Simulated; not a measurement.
# NiB2S4, PBE: a self-consistent calculation at fixed positions

Program: an electronic-structure code (development build), plane waves with its own PAW datasets. The cell is a known structure type with other elements put in, at an estimated volume. It was generated, and needn't be a real material.

## Input

Lengths are in Å, energies in eV and positions fractional. Keys for the starting density, mixing and convergence are left out.

```yaml
crystal:
  lattice:
    - [0.0, 3.306355, 0.0]
    - [5.742616, 0.0, 0.0]
    - [-2.77263, 1.653177, -5.384002]
  atoms:
    - { symbol: Ni, position: [0.5, 0.5, 0.0] }
    - { symbol: B, position: [0.242, 0.7673, 0.516] }
    - { symbol: B, position: [0.758, 0.2327, 0.484] }
    - { symbol: S, position: [0.87, 0.478, 0.26] }
    - { symbol: S, position: [0.13, 0.522, 0.74] }
    - { symbol: S, position: [0.381, 0.942, 0.238] }
    - { symbol: S, position: [0.619, 0.058, 0.762] }
kpoints:
  mp_grid: { grid: [6, 4, 4], shift: [0.0, 0.0, 0.5] }
magnetization:
  spin_polarized: false
scf:
  occupations: { method: fermi_dirac }
  lower_state_search: "off"
hamiltonian:
  pseudopotentials: { kind: paw }
  xc: pbe
basis:
  ecutwfc: 420
```

## Result

- Free energy: -9756.4295 eV per cell, -1393.7756 eV per atom (its zero depends on the PAW datasets)
- Energy extrapolated to zero smearing: -9756.3799 eV per cell
- Valence electrons: 48
- k-points at the start of the run: 48
- Spin: not polarised

Electrons near each atom are the smooth valence density's integral over a sphere (radii in Å: Ni 1.38, B 1.15, S 1.32). The spheres may overlap, only waves up to 11 Å⁻¹ are summed, and the values aren't ionic charges.

| Atom | Electrons |
|---|---|
| Ni 1 | 18.01 |
| B 2 | 2.28 |
| B 3 | 2.28 |
| S 4 | 5.30 |
| S 5 | 5.30 |
| S 6 | 5.25 |
| S 7 | 5.25 |

Long-wave Fourier components of the smooth valence density, as its integral over the cell times exp(-iG·r), in electrons:

| h k l | d, Å | Re | Im |
|---|---|---|---|
| 0 0 1 | 5.384 | 11.9 | 0.00 |
| 0 1 0 | 5.105 | -16.0 | 0.00 |
| 0 1 -1 | 5.028 | -16.9 | 0.00 |
| 1 0 0 | 3.161 | -14.0 | 0.00 |
| 1 0 1 | 3.161 | -14.0 | 0.00 |
| 0 1 1 | 3.069 | -12.4 | 0.00 |
| 0 1 -2 | 3.019 | -13.9 | 0.00 |
| 0 2 -1 | 2.871 | 11.0 | 0.00 |
| 1 1 0 | 2.865 | 10.7 | 0.00 |
| 1 -1 1 | 2.865 | 10.7 | 0.00 |
| 0 0 2 | 2.692 | 6.53 | 0.00 |
| 0 2 0 | 2.553 | 17.1 | 0.00 |
| 1 1 1 | 2.539 | 4.54 | 0.00 |
| 1 -1 0 | 2.539 | 4.54 | 0.00 |

This state isn't known to be the ground state.
